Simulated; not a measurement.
# Se4GeHgCu2, PBE: a self-consistent calculation at fixed positions

Program: an electronic-structure code (development build), plane waves with its own PAW datasets. The cell is disordered. It was generated, and needn't be a real material.

## Input

Lengths are in Å, energies in eV and positions fractional. Keys for the starting density, mixing and convergence are left out.

```yaml
crystal:
  lattice:
    - [5.997847, 0.490861, 0.602535]
    - [0.218182, 5.642334, 0.887234]
    - [1.309915, -0.322429, 5.835832]
  atoms:
    - { symbol: Se, position: [0.822883, 0.557989, 0.317191] }
    - { symbol: Se, position: [0.323597, 0.493439, 0.118181] }
    - { symbol: Se, position: [0.401432, 0.344692, 0.564722] }
    - { symbol: Se, position: [0.834001, 0.048159, 0.39386] }
    - { symbol: Ge, position: [0.671115, 0.130384, 0.887052] }
    - { symbol: Hg, position: [0.96615, 0.668999, 0.72138] }
    - { symbol: Cu, position: [0.397744, 0.895643, 0.356925] }
    - { symbol: Cu, position: [0.203281, 0.981876, 0.939066] }
kpoints:
  mp_grid: { grid: [3, 3, 3], shift: [0.0, 0.0, 0.0] }
magnetization:
  spin_polarized: false
scf:
  occupations: { method: methfessel_paxton, width: 0.0158 }
  lower_state_search: "off"
hamiltonian:
  pseudopotentials: { kind: paw }
  xc: pbe
basis:
  ecutwfc: 420
```

## Result

- Free energy: -53231.0604 eV per cell, -6653.8825 eV per atom (its zero depends on the PAW datasets)
- Energy extrapolated to zero smearing: -53231.0604 eV per cell
- Valence electrons: 136
- k-points at the start of the run: 14
- Spin: not polarised

Electrons near each atom are the smooth valence density's integral over a sphere (radii in Å: Se 1.40, Ge 1.40, Hg 1.40, Cu 1.40). The spheres may overlap, only waves up to 11 Å⁻¹ are summed, and the values aren't ionic charges.

| Atom | Electrons |
|---|---|
| Se 1 | 14.68 |
| Se 2 | 14.69 |
| Se 3 | 14.72 |
| Se 4 | 14.73 |
| Ge 5 | 12.42 |
| Hg 6 | 18.48 |
| Cu 7 | 17.97 |
| Cu 8 | 17.99 |

Long-wave Fourier components of the smooth valence density, as its integral over the cell times exp(-iG·r), in electrons:

| h k l | d, Å | Re | Im |
|---|---|---|---|
| 1 0 0 | 5.718 | -2.29 | -8.71 |
| 0 0 1 | 5.682 | -7.83 | -7.68 |
| 0 1 0 | 5.651 | 9.33 | 7.29 |
| 1 0 1 | 4.816 | 4.87 | -2.70 |
| 1 1 0 | 4.252 | 0.39 | 16.1 |
| 0 1 1 | 4.153 | 11.3 | 0.15 |
| 1 1 1 | 3.967 | -10.7 | -7.13 |
| 0 1 -1 | 3.875 | 1.61 | -5.10 |
| 1 -1 0 | 3.822 | -8.61 | -20.5 |
| 1 0 -1 | 3.535 | 2.76 | -28.5 |
| 1 -1 1 | 3.424 | 19.8 | -0.20 |
| 1 1 -1 | 3.028 | 33.2 | -2.13 |
| 1 -1 -1 | 2.967 | -22.0 | -5.52 |
| 2 0 1 | 2.931 | 8.43 | -21.7 |

This state isn't known to be the ground state.
